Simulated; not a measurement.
# Mg3NF3, PBE: a self-consistent calculation at fixed positions

Program: an electronic-structure code (development build), plane waves with its own PAW datasets. The cell is strained, with displaced atoms. It was generated, and needn't be a real material.

## Input

Lengths are in Å, energies in eV and positions fractional. Keys for the starting density, mixing and convergence are left out.

```yaml
crystal:
  lattice:
    - [4.326743, -0.012228, -0.050628]
    - [-0.012228, 4.170272, 0.012372]
    - [-0.050628, 0.012372, 4.282488]
  atoms:
    - { symbol: Mg, position: [0.002233, 0.50104, 0.502367] }
    - { symbol: Mg, position: [0.501624, 0.984285, 0.500128] }
    - { symbol: Mg, position: [0.510848, 0.498841, 0.000988] }
    - { symbol: "N", position: [0.498311, 0.49963, 0.501727] }
    - { symbol: F, position: [0.498406, 0.994698, 0.000256] }
    - { symbol: F, position: [0.002922, 0.505605, 0.99876] }
    - { symbol: F, position: [0.002307, 0.00586, 0.489711] }
kpoints:
  mp_grid: { grid: [4, 4, 4], shift: [0.0, 0.0, 0.5] }
magnetization:
  spin_polarized: false
scf:
  occupations: { method: fermi_dirac }
  lower_state_search: "off"
hamiltonian:
  pseudopotentials: { kind: paw }
  xc: pbe
basis:
  ecutwfc: 420
```

## Result

- Free energy: -8589.8562 eV per cell, -1227.1223 eV per atom (its zero depends on the PAW datasets)
- Energy extrapolated to zero smearing: -8589.8562 eV per cell
- Valence electrons: 56
- k-points at the start of the run: 32
- Spin: not polarised

Electrons near each atom are the smooth valence density's integral over a sphere (radii in Å: Mg 1.40, N 1.02, F 0.96). The spheres may overlap, only waves up to 11 Å⁻¹ are summed, and the values aren't ionic charges.

| Atom | Electrons |
|---|---|
| Mg 1 | 9.48 |
| Mg 2 | 9.54 |
| Mg 3 | 9.49 |
| N 4 | 4.97 |
| F 5 | 6.76 |
| F 6 | 6.75 |
| F 7 | 6.76 |

Long-wave Fourier components of the smooth valence density, as its integral over the cell times exp(-iG·r), in electrons:

| h k l | d, Å | Re | Im |
|---|---|---|---|
| 1 0 0 | 4.326 | -6.31 | 0.20 |
| 0 0 1 | 4.282 | -6.30 | -0.24 |
| 0 1 0 | 4.170 | -6.28 | 0.98 |
| 1 0 -1 | 3.079 | -8.92 | 0.68 |
| 1 -1 0 | 3.011 | -8.87 | 0.48 |
| 1 0 1 | 3.008 | -8.87 | 0.27 |
| 0 1 1 | 2.996 | -8.85 | -0.72 |
| 1 1 0 | 2.994 | -8.87 | -1.11 |
| 0 1 -1 | 2.979 | -8.81 | 0.29 |
| 1 -1 -1 | 2.487 | 1.87 | -0.90 |
| 1 1 -1 | 2.468 | 1.98 | 0.76 |
| 1 1 1 | 2.440 | 2.01 | -0.15 |
| 1 -1 1 | 2.439 | 2.01 | -1.80 |
| 2 0 0 | 2.163 | 33.6 | -1.27 |

This state isn't known to be the ground state.
